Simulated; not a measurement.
# Bi2IO4Lu, PBE: a self-consistent calculation at fixed positions

Program: an electronic-structure code (development build), plane waves with its own PAW datasets. The cell is strained, with displaced atoms. It was generated, and needn't be a real material.

## Input

Lengths are in Å, energies in eV and positions fractional. Keys for the starting density, mixing and convergence are left out.

```yaml
crystal:
  lattice:
    - [3.866728, 0.020138, -0.008548]
    - [0.020138, 3.861476, -0.04083]
    - [-0.021075, -0.10066, 9.416046]
  atoms:
    - { symbol: Bi, position: [0.512812, 0.492516, 0.74183] }
    - { symbol: Bi, position: [0.496655, 0.51844, 0.257492] }
    - { symbol: I, position: [0.997677, 0.992856, 0.501542] }
    - { symbol: O, position: [0.503471, 0.996938, 0.86378] }
    - { symbol: O, position: [0.984307, 0.502804, 0.856066] }
    - { symbol: O, position: [0.489811, 0.993373, 0.136326] }
    - { symbol: O, position: [0.008466, 0.50897, 0.14171] }
    - { symbol: Lu, position: [0.005375, 0.989007, 0.999896] }
kpoints:
  mp_grid: { grid: [5, 5, 2], shift: [0.5, 0.5, 0.5] }
magnetization:
  spin_polarized: false
scf:
  occupations: { method: fermi_dirac }
  lower_state_search: "off"
hamiltonian:
  pseudopotentials: { kind: paw }
  xc: pbe
basis:
  ecutwfc: 420
```

## Result

- Free energy: -49313.0018 eV per cell, -6164.1252 eV per atom (its zero depends on the PAW datasets)
- Energy extrapolated to zero smearing: -49313.0018 eV per cell
- Valence electrons: 96
- k-points at the start of the run: 25
- Spin: not polarised

Electrons near each atom are the smooth valence density's integral over a sphere (radii in Å: Bi 1.40, I 1.40, O 0.95, Lu 1.40). The spheres may overlap, only waves up to 11 Å⁻¹ are summed, and the values aren't ionic charges.

| Atom | Electrons |
|---|---|
| Bi 1 | 12.80 |
| Bi 2 | 12.78 |
| I 3 | 15.14 |
| O 4 | 5.71 |
| O 5 | 5.73 |
| O 6 | 5.71 |
| O 7 | 5.72 |
| Lu 8 | 22.99 |

Long-wave Fourier components of the smooth valence density, as its integral over the cell times exp(-iG·r), in electrons:

| h k l | d, Å | Re | Im |
|---|---|---|---|
| 0 0 1 | 9.414 | 21.4 | 0.22 |
| 0 0 2 | 4.707 | 8.47 | -0.36 |
| 1 0 0 | 3.866 | 12.2 | 0.11 |
| 0 1 0 | 3.861 | 12.2 | 3.24 |
| 0 1 -1 | 3.599 | 6.84 | 1.16 |
| 1 0 -1 | 3.582 | 9.75 | -1.01 |
| 1 0 1 | 3.571 | 6.11 | -0.65 |
| 0 1 1 | 3.546 | 10.2 | 1.21 |
| 0 0 3 | 3.138 | -6.58 | 0.19 |
| 0 1 -2 | 3.017 | 43.6 | 1.09 |
| 1 0 -2 | 2.994 | 43.1 | -0.74 |
| 1 0 2 | 2.982 | 41.0 | -1.06 |
| 0 1 2 | 2.954 | 43.2 | 0.93 |
| 1 1 0 | 2.746 | 22.8 | -0.08 |

This state isn't known to be the ground state.
